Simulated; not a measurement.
# Mn2As2Cu, r2SCANh: a self-consistent calculation at fixed positions

Program: an electronic-structure code (development build), plane waves with its own PAW datasets. The cell is a known structure type with other elements put in, at an estimated volume. It was generated, and needn't be a real material.

## Input

Lengths are in Å, energies in eV and positions fractional. Keys for the starting density, mixing and convergence are left out.

```yaml
crystal:
  lattice:
    - [4.092513, 0.0, 0.0]
    - [-2.046257, 3.544222, 0.0]
    - [0.0, 0.0, 6.561599]
  atoms:
    - { symbol: Mn, position: [0.3333, 0.6667, 0.36944] }
    - { symbol: Mn, position: [0.6667, 0.3333, 0.63056] }
    - { symbol: As, position: [0.3333, 0.6667, 0.76793] }
    - { symbol: As, position: [0.6667, 0.3333, 0.23207] }
    - { symbol: Cu, position: [0.0, 0.0, 0.0] }
kpoints:
  mp_grid: { grid: [3, 3, 2], shift: [0, 0, 0] }
magnetization:
  spin_polarized: false
scf:
  occupations: { method: gaussian, width: 0.247 }
hamiltonian:
  pseudopotentials: { kind: paw }
  xc: r2scanh
basis:
  ecutwfc: 500
```

## Result

The hybrid ran on the mesh above. Its free energy and density were then corrected to a 5×5×3 mesh, by adding the change that an r2SCAN run showed between the two meshes.

- Free energy: -24159.7425 eV per cell, -4831.9485 eV per atom (its zero depends on the PAW datasets)
- Valence electrons: 79
- k-points at the start of the run: 8
- Spin: not polarised

Electrons near each atom are the smooth valence density's integral over a sphere (radii in Å: Mn 1.40, As 1.40, Cu 1.40). The spheres may overlap, only waves up to 11 Å⁻¹ are summed, and the values aren't ionic charges.

| Atom | Electrons |
|---|---|
| Mn 1 | 14.27 |
| Mn 2 | 14.27 |
| As 3 | 14.07 |
| As 4 | 14.07 |
| Cu 5 | 18.10 |

Long-wave Fourier components of the smooth valence density, as its integral over the cell times exp(-iG·r), in electrons:

| h k l | d, Å | Re | Im |
|---|---|---|---|
| 0 0 1 | 6.562 | 2.13 | 0.00 |
| 0 1 0 | 3.544 | -6.87 | 0.00 |
| 1 0 0 | 3.544 | -6.87 | 0.00 |
| 1 -1 0 | 3.544 | -6.89 | 0.00 |
| 0 0 2 | 3.281 | -7.10 | 0.00 |
| 0 1 1 | 3.118 | 16.7 | 0.00 |
| 0 1 -1 | 3.118 | 25.2 | 0.00 |
| 1 0 1 | 3.118 | 25.2 | 0.00 |
| 1 0 -1 | 3.118 | 16.7 | 0.00 |
| 1 -1 1 | 3.118 | 16.7 | 0.00 |
| 1 -1 -1 | 3.118 | 25.2 | 0.00 |
| 0 1 2 | 2.408 | 3.41 | 0.00 |
| 0 1 -2 | 2.408 | 40.4 | 0.00 |
| 1 0 2 | 2.408 | 40.4 | 0.00 |

This state isn't known to be the ground state.
